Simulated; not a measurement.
# C3PSNOH6, a composed functional: a self-consistent calculation at fixed positions

Program: an electronic-structure code (development build), plane waves with its own PAW datasets. The system is an isolated atom, molecule or cluster in a periodic box.

## Input

Lengths are in Å, energies in eV and positions fractional. Keys for the starting density, mixing and convergence are left out.

```yaml
crystal:
  lattice:
    - [14.251248, 0.0, 0.0]
    - [0.0, 15.556542, 0.0]
    - [0.0, 0.0, 14.199485]
  atoms:
    - { symbol: C, position: [0.484139112, 0.491676803, 0.503822833] }
    - { symbol: C, position: [0.429921078, 0.56093453, 0.515646155] }
    - { symbol: P, position: [0.463777767, 0.657927573, 0.446076359] }
    - { symbol: S, position: [0.57529906, 0.595540974, 0.375717209] }
    - { symbol: C, position: [0.564301899, 0.490692233, 0.435277633] }
    - { symbol: "N", position: [0.463290168, 0.412465284, 0.559215642] }
    - { symbol: O, position: [0.380493312, 0.381428537, 0.522498537] }
    - { symbol: H, position: [0.373403355, 0.563564722, 0.563778365] }
    - { symbol: H, position: [0.397841649, 0.643247921, 0.37476457] }
    - { symbol: H, position: [0.552697359, 0.442669625, 0.38299365] }
    - { symbol: H, position: [0.626596645, 0.475716888, 0.47147596] }
    - { symbol: H, position: [0.445591951, 0.433894872, 0.62523543] }
    - { symbol: H, position: [0.399106634, 0.342072427, 0.472173524] }
kpoints:
  mp_grid: { grid: [1, 1, 1], shift: [0.0, 0.0, 0.0] }
magnetization:
  spin_polarized: false
scf:
  occupations: { method: fermi_dirac, width: 0.0129 }
  lower_state_search: "off"
hamiltonian:
  pseudopotentials: { kind: paw }
  xc: { exchange: rpbe, correlation: lda }
basis:
  ecutwfc: 420
```

## Result

- Free energy: -3535.6110 eV per cell, -271.9701 eV per atom (its zero depends on the PAW datasets)
- Energy extrapolated to zero smearing: -3535.6110 eV per cell
- Valence electrons: 40
- k-points at the start of the run: 1
- Spin: not polarised

Electrons near each atom are the smooth valence density's integral over a sphere (radii in Å: C 1.06, P 1.39, S 1.32, N 1.02, O 0.95, H 0.66). The spheres may overlap, only waves up to 11 Å⁻¹ are summed, and the values aren't ionic charges.

| Atom | Electrons |
|---|---|
| C 1 | 4.71 |
| C 2 | 4.54 |
| P 3 | 5.07 |
| S 4 | 5.58 |
| C 5 | 4.61 |
| N 6 | 5.55 |
| O 7 | 5.99 |
| H 8 | 0.92 |
| H 9 | 0.79 |
| H 10 | 0.92 |
| H 11 | 0.94 |
| H 12 | 0.97 |
| H 13 | 1.04 |

Long-wave Fourier components of the smooth valence density, as its integral over the cell times exp(-iG·r), in electrons:

| h k l | d, Å | Re | Im |
|---|---|---|---|
| 0 1 0 | 15.556 | -32.2 | 1.26 |
| 1 0 0 | 14.251 | -34.6 | -5.23 |
| 0 0 1 | 14.200 | -35.3 | -4.72 |
| 1 1 0 | 10.508 | 25.1 | 1.72 |
| 1 -1 0 | 10.508 | 30.9 | 4.94 |
| 0 1 1 | 10.488 | 33.6 | 3.37 |
| 0 1 -1 | 10.488 | 23.3 | -3.50 |
| 1 0 1 | 10.059 | 34.0 | 9.75 |
| 1 0 -1 | 10.059 | 27.1 | 1.54 |
| 1 1 1 | 8.447 | -29.8 | -6.29 |
| 1 1 -1 | 8.447 | -14.5 | 0.00 |
| 1 -1 1 | 8.447 | -26.0 | -7.15 |
| 1 -1 -1 | 8.447 | -28.7 | -1.55 |
| 0 2 0 | 7.778 | 14.9 | 0.11 |

This state isn't known to be the ground state.
